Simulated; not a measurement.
# Si2CeCu2, a composed functional: a self-consistent calculation at fixed positions

Program: an electronic-structure code (development build), plane waves with its own PAW datasets. The cell is a known structure type with other elements put in, then strained and with its atoms displaced. It was generated, and needn't be a real material.

## Input

Lengths are in Å, energies in eV and positions fractional. Keys for the starting density, mixing and convergence are left out.

```yaml
crystal:
  lattice:
    - [-0.02328, 4.040104, -0.009073]
    - [4.040528, -0.02328, -0.042796]
    - [2.062232, 2.019778, -5.072981]
  atoms:
    - { symbol: Si, position: [0.375737, 0.388287, 0.240246] }
    - { symbol: Si, position: [0.606337, 0.608034, 0.77014] }
    - { symbol: Ce, position: [0.002195, 0.983138, 0.012321] }
    - { symbol: Cu, position: [0.736488, 0.248758, 0.504149] }
    - { symbol: Cu, position: [0.250799, 0.757446, 0.501111] }
kpoints:
  mp_grid: { grid: [3, 3, 2], shift: [0, 0, 0] }
magnetization:
  spin_polarized: false
scf:
  occupations: { method: fermi_dirac }
hamiltonian:
  pseudopotentials: { kind: paw }
  xc: { preset: r2scan0, exx: 0.307 }
basis:
  ecutwfc: 500
```

## Result

The hybrid ran on the mesh above. Its free energy and density were then corrected to a 5×5×4 mesh, by adding the change that an r2SCAN run showed between the two meshes.

- Free energy: -21125.5189 eV per cell, -4225.1038 eV per atom (its zero depends on the PAW datasets)
- Valence electrons: 58
- k-points at the start of the run: 10
- Spin: not polarised

Electrons near each atom are the smooth valence density's integral over a sphere (radii in Å: Si 1.40, Ce 1.40, Cu 1.40). The spheres may overlap, only waves up to 11 Å⁻¹ are summed, and the values aren't ionic charges.

| Atom | Electrons |
|---|---|
| Si 1 | 3.64 |
| Si 2 | 3.60 |
| Ce 3 | 9.24 |
| Cu 4 | 18.80 |
| Cu 5 | 18.80 |

Long-wave Fourier components of the smooth valence density, as its integral over the cell times exp(-iG·r), in electrons:

| h k l | d, Å | Re | Im |
|---|---|---|---|
| 0 0 1 | 5.046 | -25.6 | -0.09 |
| 0 1 1 | 3.778 | 3.04 | 0.27 |
| 1 0 1 | 3.757 | 4.61 | -0.63 |
| 1 0 0 | 3.744 | 1.99 | -0.32 |
| 0 1 0 | 3.723 | 4.16 | 0.61 |
| 1 -1 0 | 2.873 | -22.9 | -2.12 |
| 1 1 1 | 2.840 | -22.9 | 0.01 |
| 0 1 2 | 2.612 | 4.41 | -0.22 |
| 1 0 2 | 2.591 | 3.28 | -0.56 |
| 1 0 -1 | 2.579 | 5.40 | 0.35 |
| 0 1 -1 | 2.558 | 2.73 | 0.60 |
| 0 0 2 | 2.523 | 28.6 | -1.28 |
| 1 -1 -1 | 2.510 | 29.7 | 1.91 |
| 1 1 2 | 2.494 | 29.6 | -0.52 |

This state isn't known to be the ground state.
